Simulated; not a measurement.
# Li4O8Ga4, r2SCAN: a self-consistent calculation at fixed positions

Program: an electronic-structure code (development build), plane waves with its own PAW datasets. The cell is a slab in vacuum. It was generated, and needn't be a real material.

## Input

Lengths are in Å, energies in eV and positions fractional. Keys for the starting density, mixing and convergence are left out.

```yaml
crystal:
  lattice:
    - [5.018166, 0.0, 0.0]
    - [-0.004165, 6.348843, 0.0]
    - [0.0, 0.0, 15.210182]
  atoms:
    - { symbol: Li, position: [0.524929, 0.128534, 0.289508] }
    - { symbol: Li, position: [0.019278, 0.878116, 0.232921] }
    - { symbol: Li, position: [0.014498, 0.625802, 0.057524] }
    - { symbol: Li, position: [0.508392, 0.372562, 0.114709] }
    - { symbol: O, position: [0.376142, 0.112473, 0.062649] }
    - { symbol: O, position: [0.870812, 0.887773, 0.109285] }
    - { symbol: O, position: [0.876269, 0.620053, 0.283411] }
    - { symbol: O, position: [0.375561, 0.392283, 0.23577] }
    - { symbol: Ga, position: [0.002035, 0.126833, 0.055467] }
    - { symbol: Ga, position: [0.500724, 0.875632, 0.11456] }
    - { symbol: Ga, position: [0.512594, 0.635793, 0.289773] }
    - { symbol: Ga, position: [0.014064, 0.378584, 0.231476] }
    - { symbol: O, position: [0.906745, 0.13856, 0.294045] }
    - { symbol: O, position: [0.395397, 0.869535, 0.22677] }
    - { symbol: O, position: [0.399891, 0.638587, 0.052902] }
    - { symbol: O, position: [0.899264, 0.366624, 0.121365] }
kpoints:
  mp_grid: { grid: [4, 3, 1], shift: [0.0, 0.0, 0.0] }
magnetization:
  spin_polarized: false
scf:
  occupations: { method: gaussian, width: 0.0844 }
  lower_state_search: "off"
hamiltonian:
  pseudopotentials: { kind: paw }
  xc: r2scan
basis:
  ecutwfc: 500
```

## Result

- Free energy: -20537.0349 eV per cell, -1283.5647 eV per atom (its zero depends on the PAW datasets)
- Energy extrapolated to zero smearing: -20537.0349 eV per cell
- Valence electrons: 112
- k-points at the start of the run: 7
- Spin: not polarised

Electrons near each atom are the smooth valence density's integral over a sphere (radii in Å: Li 1.40, O 0.95, Ga 1.40). The spheres may overlap, only waves up to 11 Å⁻¹ are summed, and the values aren't ionic charges.

| Atom | Electrons |
|---|---|
| Li 1 | 3.29 |
| Li 2 | 3.76 |
| Li 3 | 3.32 |
| Li 4 | 3.67 |
| O 5 | 5.73 |
| O 6 | 5.75 |
| O 7 | 5.74 |
| O 8 | 5.77 |
| Ga 9 | 12.62 |
| Ga 10 | 13.58 |
| Ga 11 | 12.72 |
| Ga 12 | 13.53 |
| O 13 | 5.65 |
| O 14 | 5.80 |
| O 15 | 5.66 |
| O 16 | 5.79 |

Long-wave Fourier components of the smooth valence density, as its integral over the cell times exp(-iG·r), in electrons:

| h k l | d, Å | Re | Im |
|---|---|---|---|
| 0 0 1 | 15.210 | 43.0 | -81.9 |
| 0 0 2 | 7.605 | -25.6 | -36.9 |
| 0 1 0 | 6.349 | 0.51 | 0.76 |
| 0 1 1 | 5.859 | 14.1 | 3.88 |
| 0 1 -1 | 5.859 | 10.4 | -8.32 |
| 0 0 3 | 5.070 | 6.27 | -0.63 |
| 1 0 0 | 5.018 | 0.11 | -0.41 |
| 0 1 2 | 4.874 | 16.5 | -14.8 |
| 0 1 -2 | 4.874 | 19.7 | 9.50 |
| 1 0 1 | 4.766 | 3.57 | -3.71 |
| 1 0 -1 | 4.766 | -0.13 | -5.48 |
| 1 0 2 | 4.189 | -1.70 | -4.58 |
| 1 0 -2 | 4.189 | 5.00 | -2.72 |
| 0 1 3 | 3.962 | -1.64 | -21.5 |

This state isn't known to be the ground state.
